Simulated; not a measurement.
# Ni3Ga3Ti3, a composed functional: a self-consistent calculation at fixed positions

Program: an electronic-structure code (development build), plane waves with its own PAW datasets. The cell matches entry 1522447 of the Crystallography Open Database, at 0.965 times its volume per atom.

## Input

Lengths are in Å, energies in eV and positions fractional. Keys for the starting density, mixing and convergence are left out.

```yaml
crystal:
  lattice:
    - [6.71857184, 0.0, 0.0]
    - [-3.35928592, 5.81845321, 0.0]
    - [0.0, 0.0, 3.12999662]
  atoms:
    - { symbol: Ni, position: [0.0, 0.0, 0.5] }
    - { symbol: Ni, position: [0.3333, 0.6667, 0.0] }
    - { symbol: Ni, position: [0.6667, 0.3333, 0.0] }
    - { symbol: Ga, position: [0.273, 0.0, 0.0] }
    - { symbol: Ga, position: [0.727, 0.727, 0.0] }
    - { symbol: Ga, position: [0.0, 0.273, 0.0] }
    - { symbol: Ti, position: [0.615, 0.0, 0.5] }
    - { symbol: Ti, position: [0.385, 0.385, 0.5] }
    - { symbol: Ti, position: [0.0, 0.615, 0.5] }
kpoints:
  mp_grid: { grid: [3, 3, 6], shift: [0.0, 0.0, 0.0] }
magnetization:
  spin_polarized: false
scf:
  occupations: { method: cold, width: 0.0897 }
  lower_state_search: "off"
hamiltonian:
  pseudopotentials: { kind: paw }
  xc: { exchange: pbe, correlation: lyp }
basis:
  ecutwfc: 420
```

## Result

- Free energy: -36374.8597 eV per cell, -4041.6511 eV per atom (its zero depends on the PAW datasets)
- Energy extrapolated to zero smearing: -36374.8588 eV per cell
- Valence electrons: 129
- k-points at the start of the run: 16
- Spin: not polarised

Electrons near each atom are the smooth valence density's integral over a sphere (radii in Å: Ni 1.38, Ga 1.40, Ti 1.40). The spheres may overlap, only waves up to 11 Å⁻¹ are summed, and the values aren't ionic charges.

| Atom | Electrons |
|---|---|
| Ni 1 | 18.13 |
| Ni 2 | 17.96 |
| Ni 3 | 17.96 |
| Ga 4 | 12.45 |
| Ga 5 | 12.45 |
| Ga 6 | 12.45 |
| Ti 7 | 11.01 |
| Ti 8 | 11.01 |
| Ti 9 | 11.01 |

Long-wave Fourier components of the smooth valence density, as its integral over the cell times exp(-iG·r), in electrons:

| h k l | d, Å | Re | Im |
|---|---|---|---|
| 1 -1 0 | 5.819 | 3.11 | 0.00 |
| 0 1 0 | 5.819 | 3.13 | 0.00 |
| 1 0 0 | 5.819 | 3.13 | 0.00 |
| 2 -1 0 | 3.359 | 20.1 | 3.48 |
| 1 -2 0 | 3.359 | 20.1 | -3.48 |
| 1 1 0 | 3.359 | 20.1 | -3.48 |
| 0 0 1 | 3.130 | 19.3 | 0.00 |
| 2 -2 0 | 2.909 | 0.68 | 0.00 |
| 0 2 0 | 2.909 | 0.65 | 0.00 |
| 2 0 0 | 2.909 | 0.65 | 0.00 |
| 1 -1 1 | 2.756 | -16.6 | 0.00 |
| 1 -1 -1 | 2.756 | -16.6 | 0.00 |
| 0 1 1 | 2.756 | -16.6 | 0.00 |
| 0 1 -1 | 2.756 | -16.6 | 0.00 |

This state isn't known to be the ground state.
